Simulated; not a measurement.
# Fe5O6H2, r2SCAN: a self-consistent calculation at fixed positions

Program: an electronic-structure code (development build), plane waves with its own PAW datasets. The cell is a known structure type with other elements put in, at an estimated volume. It was generated, and needn't be a real material.

## Input

Lengths are in Å, energies in eV and positions fractional. Keys for the starting density, mixing and convergence are left out.

```yaml
crystal:
  lattice:
    - [2.83983998, 0.0, 0.0]
    - [-1.41992049, 2.45937504, 0.0]
    - [0.0, 0.0, 14.01187599]
  atoms:
    - { symbol: Fe, position: [0.6667, 0.3333, 0.1667] }
    - { symbol: Fe, position: [0.3333, 0.6667, 0.8333] }
    - { symbol: O, position: [0.6667, 0.3333, 0.9167] }
    - { symbol: O, position: [0.3333, 0.6667, 0.0833] }
    - { symbol: O, position: [0.6667, 0.3333, 0.407] }
    - { symbol: O, position: [0.3333, 0.6667, 0.593] }
    - { symbol: Fe, position: [0.0, 0.0, 0.0] }
    - { symbol: O, position: [0.0, 0.0, 0.7502] }
    - { symbol: O, position: [0.0, 0.0, 0.2498] }
    - { symbol: H, position: [0.6667, 0.3333, 0.4732] }
    - { symbol: H, position: [0.3333, 0.6667, 0.5268] }
    - { symbol: Fe, position: [0.3333, 0.6667, 0.3332] }
    - { symbol: Fe, position: [0.6667, 0.3333, 0.6668] }
kpoints:
  mp_grid: { grid: [7, 7, 2], shift: [0.0, 0.0, 0.0] }
magnetization:
  spin_polarized: false
scf:
  occupations: { method: fermi_dirac }
  lower_state_search: "off"
hamiltonian:
  pseudopotentials: { kind: paw }
  xc: r2scan
basis:
  ecutwfc: 500
```

## Result

- Free energy: -25865.4228 eV per cell, -1989.6479 eV per atom (its zero depends on the PAW datasets)
- Energy extrapolated to zero smearing: -25865.3750 eV per cell
- Valence electrons: 118
- k-points at the start of the run: 32
- Spin: not polarised

Electrons near each atom are the smooth valence density's integral over a sphere (radii in Å: Fe 1.40, O 0.95, H 0.66). The spheres may overlap, only waves up to 11 Å⁻¹ are summed, and the values aren't ionic charges.

| Atom | Electrons |
|---|---|
| Fe 1 | 16.39 |
| Fe 2 | 16.39 |
| O 3 | 5.84 |
| O 4 | 5.84 |
| O 5 | 6.02 |
| O 6 | 6.02 |
| Fe 7 | 16.39 |
| O 8 | 5.85 |
| O 9 | 5.85 |
| H 10 | 1.18 |
| H 11 | 1.18 |
| Fe 12 | 16.63 |
| Fe 13 | 16.63 |

Long-wave Fourier components of the smooth valence density, as its integral over the cell times exp(-iG·r), in electrons:

| h k l | d, Å | Re | Im |
|---|---|---|---|
| 0 0 1 | 14.012 | 14.2 | 0.00 |
| 0 0 2 | 7.006 | -14.6 | 0.00 |
| 0 0 3 | 4.671 | 14.4 | 0.00 |
| 0 0 4 | 3.503 | -13.3 | 0.00 |
| 0 0 5 | 2.802 | 11.5 | 0.00 |
| 1 0 0 | 2.459 | -10.5 | 0.00 |
| 0 1 0 | 2.459 | -10.5 | 0.00 |
| 1 -1 0 | 2.459 | -10.6 | 0.00 |
| 1 0 1 | 2.422 | 10.8 | 0.00 |
| 1 0 -1 | 2.422 | 9.85 | 0.00 |
| 0 1 1 | 2.422 | 9.85 | 0.00 |
| 0 1 -1 | 2.422 | 10.8 | 0.00 |
| 1 -1 1 | 2.422 | 9.85 | 0.00 |
| 1 -1 -1 | 2.422 | 10.8 | 0.00 |

This state isn't known to be the ground state.
